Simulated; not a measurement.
# HgV3, LDA: a self-consistent calculation at fixed positions

Program: an electronic-structure code (development build), plane waves with its own PAW datasets. The cell is a known structure type with other elements put in, then strained and with its atoms displaced. It was generated, and needn't be a real material.

## Input

Lengths are in Å, energies in eV and positions fractional. Keys for the starting density, mixing and convergence are left out.

```yaml
crystal:
  lattice:
    - [5.002636, -0.025827, -0.078676]
    - [-0.025827, 4.865451, -0.001092]
    - [-0.078676, -0.001092, 4.897889]
  atoms:
    - { symbol: Hg, position: [0.005374, 0.989458, 0.012593] }
    - { symbol: V, position: [0.514046, 0.989349, 0.51289], spin: 2, spin_axis: [1.0, 0.0, 0.0] }
    - { symbol: V, position: [0.991262, 0.491759, 0.50343], spin: 2, spin_axis: [-0.5, 0.86602, 0.0] }
    - { symbol: V, position: [0.532987, 0.450698, 0.023881], spin: 2, spin_axis: [-0.49999, -0.86603, 0.0] }
kpoints:
  mp_grid: { grid: [4, 4, 4], shift: [0.0, 0.5, 0.0] }
magnetization:
  noncollinear: true
  spin_orbit: false
scf:
  occupations: { method: fermi_dirac }
hamiltonian:
  pseudopotentials: { kind: paw }
  xc: lda
basis:
  ecutwfc: 420
```

## Result

- Free energy: -22094.6816 eV per cell, -5523.6704 eV per atom (its zero depends on the PAW datasets)
- Energy extrapolated to zero smearing: -22094.5201 eV per cell
- Valence electrons: 59
- k-points at the start of the run: 32
- Spin: spinor wavefunctions
- Total spin moment of the cell: about (0.0, 0.0, 0.0) μB

Electrons near each atom are the smooth valence density's integral over a sphere (radii in Å: Hg 1.40, V 1.40). The spheres may overlap, only waves up to 11 Å⁻¹ are summed, and the values aren't ionic charges. The spin moments are the program's own, under a smooth weight round each atom that overlaps its neighbours', so an atom can show some of a neighbour's spin and they needn't add up to the total.

| Atom | Electrons | Spin moment (x, y, z), μB |
|---|---|---|
| Hg 1 | 18.44 | 0.00, 0.00, 0.00 |
| V 2 | 11.52 | 2.43, -0.01, 0.00 |
| V 3 | 11.51 | -1.24, 2.10, 0.00 |
| V 4 | 11.52 | -1.17, -2.12, 0.00 |

Long-wave Fourier components of the smooth valence density, as its integral over the cell times exp(-iG·r), in electrons:

| h k l | d, Å | Re | Im |
|---|---|---|---|
| 1 0 0 | 5.000 | 6.14 | 3.24 |
| 0 0 1 | 4.896 | 5.71 | -1.83 |
| 0 1 0 | 4.865 | 6.29 | -2.03 |
| 1 0 -1 | 3.555 | 4.99 | 0.37 |
| 1 -1 0 | 3.506 | 3.73 | -4.60 |
| 1 1 0 | 3.469 | 4.87 | 0.60 |
| 0 1 -1 | 3.452 | 5.73 | -2.69 |
| 0 1 1 | 3.450 | 4.96 | -1.20 |
| 1 0 1 | 3.444 | 5.21 | -0.24 |
| 1 -1 -1 | 2.880 | 35.6 | -3.54 |
| 1 1 -1 | 2.861 | 35.5 | 4.83 |
| 1 -1 1 | 2.821 | 33.4 | -8.99 |
| 1 1 1 | 2.801 | 35.2 | -1.06 |
| 2 0 0 | 2.500 | 31.3 | -4.11 |

This state isn't known to be the ground state.
